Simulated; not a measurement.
# Ca2Ru2, HSE06: a self-consistent calculation at fixed positions

Program: an electronic-structure code (development build), plane waves with its own PAW datasets. The cell is a known structure type with other elements put in, at an estimated volume. It was generated, and needn't be a real material.

## Input

Lengths are in Å, energies in eV and positions fractional. Keys for the starting density, mixing and convergence are left out.

```yaml
crystal:
  lattice:
    - [5.070256, 0.0, 0.0]
    - [0.0, 6.131976, 0.0]
    - [0.030703, 0.0, 5.330182]
  atoms:
    - { symbol: Ca, position: [0.0, 0.182, 0.25] }
    - { symbol: Ca, position: [0.0, 0.818, 0.75] }
    - { symbol: Ru, position: [0.5, 0.68, 0.25] }
    - { symbol: Ru, position: [0.5, 0.32, 0.75] }
kpoints:
  mp_grid: { grid: [2, 2, 2], shift: [0, 0, 0] }
magnetization:
  spin_polarized: false
scf:
  occupations: { method: fermi_dirac }
hamiltonian:
  pseudopotentials: { kind: paw }
  xc: hse06
basis:
  ecutwfc: 420
```

## Result

The hybrid ran on the mesh above. Its free energy and density were then corrected to a 4×3×4 mesh, by adding the change that a PBE run showed between the two meshes.

- Free energy: -15386.9970 eV per cell, -3846.7493 eV per atom (its zero depends on the PAW datasets)
- Valence electrons: 52
- k-points at the start of the run: 8
- Spin: not polarised

Electrons near each atom are the smooth valence density's integral over a sphere (radii in Å: Ca 1.40, Ru 1.40). The spheres may overlap, only waves up to 11 Å⁻¹ are summed, and the values aren't ionic charges.

| Atom | Electrons |
|---|---|
| Ca 1 | 8.21 |
| Ca 2 | 8.21 |
| Ru 3 | 14.52 |
| Ru 4 | 14.52 |

Long-wave Fourier components of the smooth valence density, as its integral over the cell times exp(-iG·r), in electrons:

| h k l | d, Å | Re | Im |
|---|---|---|---|
| 0 1 0 | 6.132 | -5.23 | 0.00 |
| 1 0 0 | 5.070 | -11.5 | 0.00 |
| 0 1 1 | 4.023 | 9.35 | 0.00 |
| 0 1 -1 | 4.023 | -9.35 | 0.00 |
| 1 1 0 | 3.908 | 15.5 | 0.00 |
| 1 -1 0 | 3.908 | 15.5 | 0.00 |
| 1 1 1 | 3.158 | -28.6 | 0.00 |
| 1 -1 1 | 3.158 | 28.6 | 0.00 |
| 1 1 -1 | 3.145 | 28.5 | 0.00 |
| 1 -1 -1 | 3.145 | -28.5 | 0.00 |
| 0 2 0 | 3.066 | -19.8 | 0.00 |
| 0 0 2 | 2.665 | -27.2 | 0.00 |
| 0 2 1 | 2.658 | -20.5 | 0.00 |
| 0 2 -1 | 2.658 | 20.5 | 0.00 |

This state isn't known to be the ground state.
